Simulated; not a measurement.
# F20O4Se4Na4Rh4, r2SCAN: a self-consistent calculation at fixed positions

Program: an electronic-structure code (development build), plane waves with its own PAW datasets. The cell is a stack of two films. It was generated, and needn't be a real material.

## Input

Lengths are in Å, energies in eV and positions fractional. Keys for the starting density, mixing and convergence are left out.

```yaml
crystal:
  lattice:
    - [5.528687, 0.094787, 0.092894]
    - [0.129242, 7.286573, 0.215927]
    - [0.214033, 0.364874, 12.557255]
  atoms:
    - { symbol: F, position: [0.362142, 0.788409, 0.443851] }
    - { symbol: F, position: [0.065129, 0.990681, 0.190118] }
    - { symbol: F, position: [0.561438, 0.783219, 0.191538] }
    - { symbol: F, position: [0.863448, 0.985741, 0.442705] }
    - { symbol: O, position: [0.454283, 0.484153, 0.356064] }
    - { symbol: O, position: [0.963343, 0.292092, 0.105656] }
    - { symbol: O, position: [0.466753, 0.484657, 0.105343] }
    - { symbol: O, position: [0.959559, 0.290586, 0.359644] }
    - { symbol: Se, position: [0.253324, 0.580419, 0.4271] }
    - { symbol: Se, position: [0.174122, 0.199793, 0.173216] }
    - { symbol: Se, position: [0.675254, 0.577464, 0.173143] }
    - { symbol: Se, position: [0.751072, 0.197818, 0.427629] }
    - { symbol: F, position: [0.091415, 0.664449, 0.31975] }
    - { symbol: F, position: [0.327019, 0.115887, 0.063644] }
    - { symbol: F, position: [0.825591, 0.662445, 0.061902] }
    - { symbol: F, position: [0.59331, 0.116549, 0.318068] }
    - { symbol: F, position: [0.586367, 0.914091, 0.623972] }
    - { symbol: F, position: [0.750045, 0.914766, 0.848744] }
    - { symbol: F, position: [0.311133, 0.413682, 0.661285] }
    - { symbol: F, position: [0.477664, 0.411677, 0.884544] }
    - { symbol: F, position: [0.143037, 0.107832, 0.557288] }
    - { symbol: F, position: [0.29557, 0.103559, 0.780378] }
    - { symbol: F, position: [0.764368, 0.606713, 0.728301] }
    - { symbol: F, position: [0.925641, 0.605899, 0.953001] }
    - { symbol: F, position: [0.768136, 0.223179, 0.723249] }
    - { symbol: F, position: [0.925925, 0.221067, 0.951441] }
    - { symbol: F, position: [0.132567, 0.720576, 0.553917] }
    - { symbol: F, position: [0.297649, 0.720282, 0.778231] }
    - { symbol: Na, position: [0.974021, 0.911833, 0.70191] }
    - { symbol: Na, position: [0.146413, 0.918586, 0.923138] }
    - { symbol: Na, position: [0.917151, 0.414054, 0.583693] }
    - { symbol: Na, position: [0.075699, 0.410476, 0.811413] }
    - { symbol: Rh, position: [0.451214, 0.165964, 0.640011] }
    - { symbol: Rh, position: [0.608174, 0.16214, 0.870742] }
    - { symbol: Rh, position: [0.448814, 0.661865, 0.640113] }
    - { symbol: Rh, position: [0.616195, 0.666373, 0.869731] }
kpoints:
  mp_grid: { grid: [3, 3, 2], shift: [0.5, 0.5, 0.5] }
magnetization:
  spin_polarized: false
scf:
  occupations: { method: fermi_dirac }
  lower_state_search: "off"
hamiltonian:
  pseudopotentials: { kind: paw }
  xc: r2scan
basis:
  ecutwfc: 500
```

## Result

- Free energy: -71977.3904 eV per cell, -1999.3720 eV per atom (its zero depends on the PAW datasets)
- Energy extrapolated to zero smearing: -71977.1407 eV per cell
- Valence electrons: 332
- k-points at the start of the run: 9
- Spin: not polarised

Electrons near each atom are the smooth valence density's integral over a sphere (radii in Å: F 0.96, O 0.95, Se 1.40, Na 1.40, Rh 1.40). The spheres may overlap, only waves up to 11 Å⁻¹ are summed, and the values aren't ionic charges.

| Atom | Electrons |
|---|---|
| F 1 | 6.85 |
| F 2 | 6.84 |
| F 3 | 6.86 |
| F 4 | 6.83 |
| O 5 | 5.89 |
| O 6 | 5.85 |
| O 7 | 5.76 |
| O 8 | 5.87 |
| Se 9 | 17.49 |
| Se 10 | 17.30 |
| Se 11 | 17.24 |
| Se 12 | 17.22 |
| F 13 | 6.78 |
| F 14 | 6.80 |
| F 15 | 6.95 |
| F 16 | 6.72 |
| F 17 | 6.77 |
| F 18 | 6.81 |
| F 19 | 6.80 |
| F 20 | 6.76 |
| F 21 | 6.69 |
| F 22 | 6.77 |
| F 23 | 6.76 |
| F 24 | 6.80 |
| F 25 | 6.75 |
| F 26 | 6.67 |
| F 27 | 6.79 |
| F 28 | 6.77 |
| Na 29 | 8.35 |
| Na 30 | 8.23 |
| Na 31 | 8.30 |
| Na 32 | 8.34 |
| Rh 33 | 16.41 |
| Rh 34 | 16.26 |
| Rh 35 | 16.39 |
| Rh 36 | 16.28 |

Long-wave Fourier components of the smooth valence density, as its integral over the cell times exp(-iG·r), in electrons:

| h k l | d, Å | Re | Im |
|---|---|---|---|
| 0 0 1 | 12.536 | -8.64 | 37.9 |
| 0 1 0 | 7.274 | -11.3 | -9.84 |
| 0 1 1 | 6.456 | -8.99 | 6.15 |
| 0 0 2 | 6.268 | -16.8 | 0.65 |
| 0 1 -1 | 6.140 | 4.38 | -10.9 |
| 1 0 0 | 5.524 | -19.8 | 4.23 |
| 1 0 1 | 5.116 | -0.70 | -0.66 |
| 1 0 -1 | 4.996 | 8.21 | 44.9 |
| 0 1 2 | 4.890 | -0.96 | 0.36 |
| 0 1 -2 | 4.618 | 0.46 | -1.56 |
| 1 1 0 | 4.472 | 15.1 | -14.2 |
| 1 -1 0 | 4.330 | 7.28 | 13.7 |
| 1 1 1 | 4.296 | -47.5 | -40.2 |
| 1 0 2 | 4.212 | -2.97 | 1.65 |

This state isn't known to be the ground state.
